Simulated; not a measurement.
# Sn12Pt8, a composed functional: a self-consistent calculation at fixed positions

Program: an electronic-structure code (development build), plane waves with its own PAW datasets. The cell is a crystal's, with a point defect. It was generated, and needn't be a real material.

## Input

Lengths are in Å, energies in eV and positions fractional. Keys for the starting density, mixing and convergence are left out.

```yaml
crystal:
  lattice:
    - [6.485989, 3.703116, -0.025711]
    - [-2.204177, 3.776174, 0.004563]
    - [-0.045264, -0.010377, 13.011529]
  atoms:
    - { symbol: Sn, position: [0.004465, 0.00527, 0.249696] }
    - { symbol: Sn, position: [0.495443, 0.496006, 0.254857] }
    - { symbol: Sn, position: [0.009305, 0.991978, 0.748339] }
    - { symbol: Pt, position: [0.50475, 0.499197, 0.747045] }
    - { symbol: Pt, position: [0.176457, 0.511746, 0.142994] }
    - { symbol: Pt, position: [0.659545, 0.001672, 0.136792] }
    - { symbol: Pt, position: [0.33945, 0.003878, 0.643329] }
    - { symbol: Sn, position: [0.83508, 0.491141, 0.637802] }
    - { symbol: Pt, position: [0.168706, 0.499712, 0.361941] }
    - { symbol: Pt, position: [0.6721, 0.998807, 0.351711] }
    - { symbol: Pt, position: [0.329195, 0.011165, 0.858295] }
    - { symbol: Pt, position: [0.839631, 0.496577, 0.859619] }
    - { symbol: Sn, position: [0.165791, 0.490746, 0.931577] }
    - { symbol: Sn, position: [0.661504, 0.989762, 0.929875] }
    - { symbol: Sn, position: [0.330401, 0.006423, 0.435739] }
    - { symbol: Sn, position: [0.822238, 0.482066, 0.426773] }
    - { symbol: Sn, position: [0.178887, 0.503781, 0.565549] }
    - { symbol: Sn, position: [0.662492, 0.016867, 0.57151] }
    - { symbol: Sn, position: [0.324903, 0.00512, 0.071835] }
    - { symbol: Sn, position: [0.838502, 0.488043, 0.071033] }
kpoints:
  mp_grid: { grid: [3, 4, 2], shift: [0.0, 0.0, 0.0] }
magnetization:
  spin_polarized: false
scf:
  occupations: { method: fermi_dirac }
  lower_state_search: "off"
hamiltonian:
  pseudopotentials: { kind: paw }
  xc: { exchange: slater, correlation: lyp }
basis:
  ecutwfc: 420
```

## Result

- Free energy: -166949.4013 eV per cell, -8347.4701 eV per atom (its zero depends on the PAW datasets)
- Energy extrapolated to zero smearing: -166949.2594 eV per cell
- Valence electrons: 312
- k-points at the start of the run: 14
- Spin: not polarised

Electrons near each atom are the smooth valence density's integral over a sphere (radii in Å: Sn 1.40, Pt 1.40). The spheres may overlap, only waves up to 11 Å⁻¹ are summed, and the values aren't ionic charges.

| Atom | Electrons |
|---|---|
| Sn 1 | 12.24 |
| Sn 2 | 12.27 |
| Sn 3 | 12.30 |
| Pt 4 | 16.76 |
| Pt 5 | 17.16 |
| Pt 6 | 17.11 |
| Pt 7 | 17.11 |
| Sn 8 | 12.62 |
| Pt 9 | 17.14 |
| Pt 10 | 17.12 |
| Pt 11 | 17.07 |
| Pt 12 | 17.08 |
| Sn 13 | 12.42 |
| Sn 14 | 12.36 |
| Sn 15 | 12.42 |
| Sn 16 | 12.46 |
| Sn 17 | 12.45 |
| Sn 18 | 12.49 |
| Sn 19 | 12.45 |
| Sn 20 | 12.38 |

Long-wave Fourier components of the smooth valence density, as its integral over the cell times exp(-iG·r), in electrons:

| h k l | d, Å | Re | Im |
|---|---|---|---|
| 0 0 1 | 13.011 | 2.01 | 0.43 |
| 1 0 0 | 7.468 | -7.72 | -6.36 |
| 0 0 2 | 6.506 | -15.3 | 2.96 |
| 1 0 -1 | 6.496 | 0.20 | 7.46 |
| 1 0 1 | 6.458 | 5.50 | -3.52 |
| 1 0 -2 | 4.922 | 8.38 | -4.73 |
| 1 0 2 | 4.889 | 0.53 | 4.46 |
| 0 1 0 | 4.372 | -0.01 | -4.90 |
| 0 0 3 | 4.337 | -1.72 | -4.85 |
| 0 1 1 | 4.147 | 0.03 | 1.58 |
| 0 1 -1 | 4.142 | -1.11 | 1.41 |
| 1 -1 0 | 3.789 | -47.3 | 1.71 |
| 1 0 -3 | 3.762 | -2.77 | 0.28 |
| 1 1 0 | 3.757 | -43.9 | 2.90 |

This state isn't known to be the ground state.
